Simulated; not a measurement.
# Ru2YbGe2, r2SCAN with spin-orbit coupling: a self-consistent calculation at fixed positions

Program: an electronic-structure code (development build), plane waves with its own PAW datasets. The cell is a known structure type with other elements put in, at an estimated volume. It was generated, and needn't be a real material.

## Input

Lengths are in Å, energies in eV and positions fractional. Keys for the starting density, mixing and convergence are left out.

```yaml
crystal:
  lattice:
    - [0.0, 4.248017, 0.0]
    - [4.248017, 0.0, 0.0]
    - [2.124009, 2.124009, -4.862866]
  atoms:
    - { symbol: Ru, position: [0.75, 0.25, 0.5] }
    - { symbol: Ru, position: [0.25, 0.75, 0.5] }
    - { symbol: Yb, position: [0.0, 0.0, 0.0] }
    - { symbol: Ge, position: [0.375, 0.375, 0.25] }
    - { symbol: Ge, position: [0.625, 0.625, 0.75] }
kpoints:
  mp_grid: { grid: [5, 5, 4], shift: [0.5, 0.5, 0.5] }
magnetization:
  noncollinear: true
  spin_orbit: true
scf:
  occupations: { method: fermi_dirac, width: 0.0796 }
hamiltonian:
  pseudopotentials: { kind: paw_fr }
  xc: r2scan
basis:
  ecutwfc: 500
```

## Result

- Free energy: -34153.8373 eV per cell, -6830.7675 eV per atom (its zero depends on the PAW datasets)
- Energy extrapolated to zero smearing: -34153.7600 eV per cell
- Valence electrons: 84
- k-points at the start of the run: 30
- Spin: spinor wavefunctions, with every site's spin moment under 0.01 μB

Electrons near each atom are the smooth valence density's integral over a sphere (radii in Å: Ru 1.40, Yb 1.40, Ge 1.40). The spheres may overlap, only waves up to 11 Å⁻¹ are summed, and the values aren't ionic charges.

| Atom | Electrons |
|---|---|
| Ru 1 | 15.37 |
| Ru 2 | 15.37 |
| Yb 3 | 21.94 |
| Ge 4 | 13.56 |
| Ge 5 | 13.56 |

Long-wave Fourier components of the smooth valence density, as its integral over the cell times exp(-iG·r), in electrons:

| h k l | d, Å | Re | Im |
|---|---|---|---|
| 0 0 1 | 4.863 | -6.06 | 0.00 |
| 0 1 0 | 3.893 | 3.10 | 0.00 |
| 0 1 1 | 3.893 | 3.10 | 0.00 |
| 1 0 0 | 3.893 | 3.10 | 0.00 |
| 1 0 1 | 3.893 | 3.10 | 0.00 |
| 1 1 1 | 3.004 | 16.4 | 0.00 |
| 1 -1 0 | 3.004 | 16.4 | 0.00 |
| 0 1 2 | 2.577 | 27.3 | 0.00 |
| 1 0 -1 | 2.577 | 27.3 | 0.00 |
| 0 1 -1 | 2.577 | 27.3 | 0.00 |
| 1 0 2 | 2.577 | 27.3 | 0.00 |
| 1 1 2 | 2.556 | 31.1 | 0.00 |
| 1 1 0 | 2.556 | 31.1 | 0.00 |
| 1 -1 1 | 2.556 | 31.1 | 0.00 |

This state isn't known to be the ground state.
